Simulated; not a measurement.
# Br4Ga2Nb10, r2SCAN: a self-consistent calculation at fixed positions

Program: an electronic-structure code (development build), plane waves with its own PAW datasets. The cell is a known structure type with other elements put in, at an estimated volume. It was generated, and needn't be a real material.

## Input

Lengths are in Å, energies in eV and positions fractional. Keys for the starting density, mixing and convergence are left out.

```yaml
crystal:
  lattice:
    - [0.0, 0.0, 5.281835]
    - [5.400184, -5.400184, 2.640917]
    - [5.400184, 5.400184, -2.640917]
  atoms:
    - { symbol: Br, position: [0.668, 0.5, 0.836] }
    - { symbol: Br, position: [0.168, 0.164, 0.5] }
    - { symbol: Br, position: [0.332, 0.5, 0.164] }
    - { symbol: Br, position: [0.832, 0.836, 0.5] }
    - { symbol: Ga, position: [0.25, 0.0, 0.0] }
    - { symbol: Ga, position: [0.75, 0.0, 0.0] }
    - { symbol: Nb, position: [0.75, 0.5, 0.5] }
    - { symbol: Nb, position: [0.25, 0.5, 0.5] }
    - { symbol: Nb, position: [0.2204, 0.852, 0.2928] }
    - { symbol: Nb, position: [0.0724, 0.7072, 0.852] }
    - { symbol: Nb, position: [0.7796, 0.148, 0.7072] }
    - { symbol: Nb, position: [0.9276, 0.2928, 0.148] }
    - { symbol: Nb, position: [0.2796, 0.2928, 0.852] }
    - { symbol: Nb, position: [0.4276, 0.852, 0.7072] }
    - { symbol: Nb, position: [0.7204, 0.7072, 0.148] }
    - { symbol: Nb, position: [0.5724, 0.148, 0.2928] }
kpoints:
  mp_grid: { grid: [4, 3, 3], shift: [0.5, 0.0, 0.0] }
magnetization:
  spin_polarized: false
scf:
  occupations: { method: methfessel_paxton, width: 0.2609 }
  lower_state_search: "off"
hamiltonian:
  pseudopotentials: { kind: paw }
  xc: r2scan
basis:
  ecutwfc: 500
```

## Result

- Free energy: -64382.5352 eV per cell, -4023.9084 eV per atom (its zero depends on the PAW datasets)
- Energy extrapolated to zero smearing: -64382.5271 eV per cell
- Valence electrons: 184
- k-points at the start of the run: 12
- Spin: not polarised

Electrons near each atom are the smooth valence density's integral over a sphere (radii in Å: Br 1.40, Ga 1.40, Nb 1.40). The spheres may overlap, only waves up to 11 Å⁻¹ are summed, and the values aren't ionic charges.

| Atom | Electrons |
|---|---|
| Br 1 | 6.27 |
| Br 2 | 6.27 |
| Br 3 | 6.27 |
| Br 4 | 6.27 |
| Ga 5 | 12.40 |
| Ga 6 | 12.40 |
| Nb 7 | 11.36 |
| Nb 8 | 11.36 |
| Nb 9 | 11.14 |
| Nb 10 | 11.14 |
| Nb 11 | 11.14 |
| Nb 12 | 11.14 |
| Nb 13 | 11.14 |
| Nb 14 | 11.14 |
| Nb 15 | 11.14 |
| Nb 16 | 11.14 |

Long-wave Fourier components of the smooth valence density, as its integral over the cell times exp(-iG·r), in electrons:

| h k l | d, Å | Re | Im |
|---|---|---|---|
| 0 0 1 | 7.637 | 10.7 | 0.00 |
| 0 1 0 | 7.637 | 10.7 | 0.00 |
| 0 1 -1 | 5.400 | 20.0 | 0.00 |
| 0 1 1 | 5.400 | 20.0 | 0.00 |
| 0 0 2 | 3.818 | 2.58 | 0.00 |
| 0 2 0 | 3.818 | 2.58 | 0.00 |
| 1 1 -2 | 3.564 | 9.12 | 0.00 |
| 1 0 1 | 3.564 | 9.12 | 0.00 |
| 1 0 -2 | 3.564 | -9.12 | 0.00 |
| 1 2 -1 | 3.564 | -9.12 | 0.00 |
| 1 -1 0 | 3.564 | -9.12 | 0.00 |
| 1 1 1 | 3.564 | -9.12 | 0.00 |
| 1 2 0 | 3.564 | 9.12 | 0.00 |
| 1 -1 -1 | 3.564 | 9.12 | 0.00 |

This state isn't known to be the ground state.
